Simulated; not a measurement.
# Pb2Gd6Fe, PBE: a self-consistent calculation at fixed positions

Program: an electronic-structure code (development build), plane waves with its own PAW datasets. The cell is a known structure type with other elements put in, then strained and with its atoms displaced. It was generated, and needn't be a real material.

## Input

Lengths are in Å, energies in eV and positions fractional. Keys for the starting density, mixing and convergence are left out.

```yaml
crystal:
  lattice:
    - [8.445004, 0.033936, -0.033035]
    - [-4.193112, 7.277795, 0.042798]
    - [-0.016758, 0.015394, 4.261481]
  atoms:
    - { symbol: Pb, position: [0.341851, 0.669512, 0.491244] }
    - { symbol: Pb, position: [0.662752, 0.327362, 0.503936] }
    - { symbol: Gd, position: [0.236614, 0.003482, 0.503191] }
    - { symbol: Gd, position: [0.76354, 0.768843, 0.504195] }
    - { symbol: Gd, position: [0.996106, 0.23143, 0.508101] }
    - { symbol: Gd, position: [0.605619, 0.0057, 0.994349] }
    - { symbol: Gd, position: [0.400658, 0.408629, 0.000491] }
    - { symbol: Gd, position: [0.988091, 0.591347, 0.00708] }
    - { symbol: Fe, position: [1.8e-05, 0.000462, 0.996598] }
kpoints:
  mp_grid: { grid: [3, 3, 4], shift: [0.5, 0.5, 0.5] }
magnetization:
  spin_polarized: false
scf:
  occupations: { method: fermi_dirac }
  lower_state_search: "off"
hamiltonian:
  pseudopotentials: { kind: paw }
  xc: pbe
basis:
  ecutwfc: 420
```

## Result

- Free energy: -84247.3334 eV per cell, -9360.8148 eV per atom (its zero depends on the PAW datasets)
- Energy extrapolated to zero smearing: -84244.8628 eV per cell
- Valence electrons: 152
- k-points at the start of the run: 18
- Spin: not polarised

Electrons near each atom are the smooth valence density's integral over a sphere (radii in Å: Pb 1.40, Gd 1.40, Fe 1.40). The spheres may overlap, only waves up to 11 Å⁻¹ are summed, and the values aren't ionic charges.

| Atom | Electrons |
|---|---|
| Pb 1 | 12.20 |
| Pb 2 | 12.22 |
| Gd 3 | 15.89 |
| Gd 4 | 15.90 |
| Gd 5 | 15.91 |
| Gd 6 | 15.82 |
| Gd 7 | 15.81 |
| Gd 8 | 15.80 |
| Fe 9 | 15.52 |

Long-wave Fourier components of the smooth valence density, as its integral over the cell times exp(-iG·r), in electrons:

| h k l | d, Å | Re | Im |
|---|---|---|---|
| 1 0 0 | 7.334 | 11.0 | 2.31 |
| 0 1 0 | 7.294 | 12.2 | -1.10 |
| 1 -1 0 | 7.283 | 12.4 | 1.44 |
| 0 0 1 | 4.261 | -6.75 | 1.13 |
| 1 1 0 | 4.229 | 6.24 | 3.46 |
| 2 -1 0 | 4.222 | 5.41 | -6.62 |
| 1 -2 0 | 4.199 | 6.28 | 2.41 |
| 1 -1 -1 | 3.695 | -0.10 | -1.02 |
| 0 1 1 | 3.691 | -0.82 | 1.58 |
| 1 0 -1 | 3.690 | 1.72 | 0.60 |
| 1 0 1 | 3.679 | -0.20 | 1.10 |
| 0 1 -1 | 3.668 | -3.28 | -1.83 |
| 2 0 0 | 3.667 | 11.9 | 2.40 |
| 1 -1 1 | 3.661 | -0.76 | 0.68 |

This state isn't known to be the ground state.
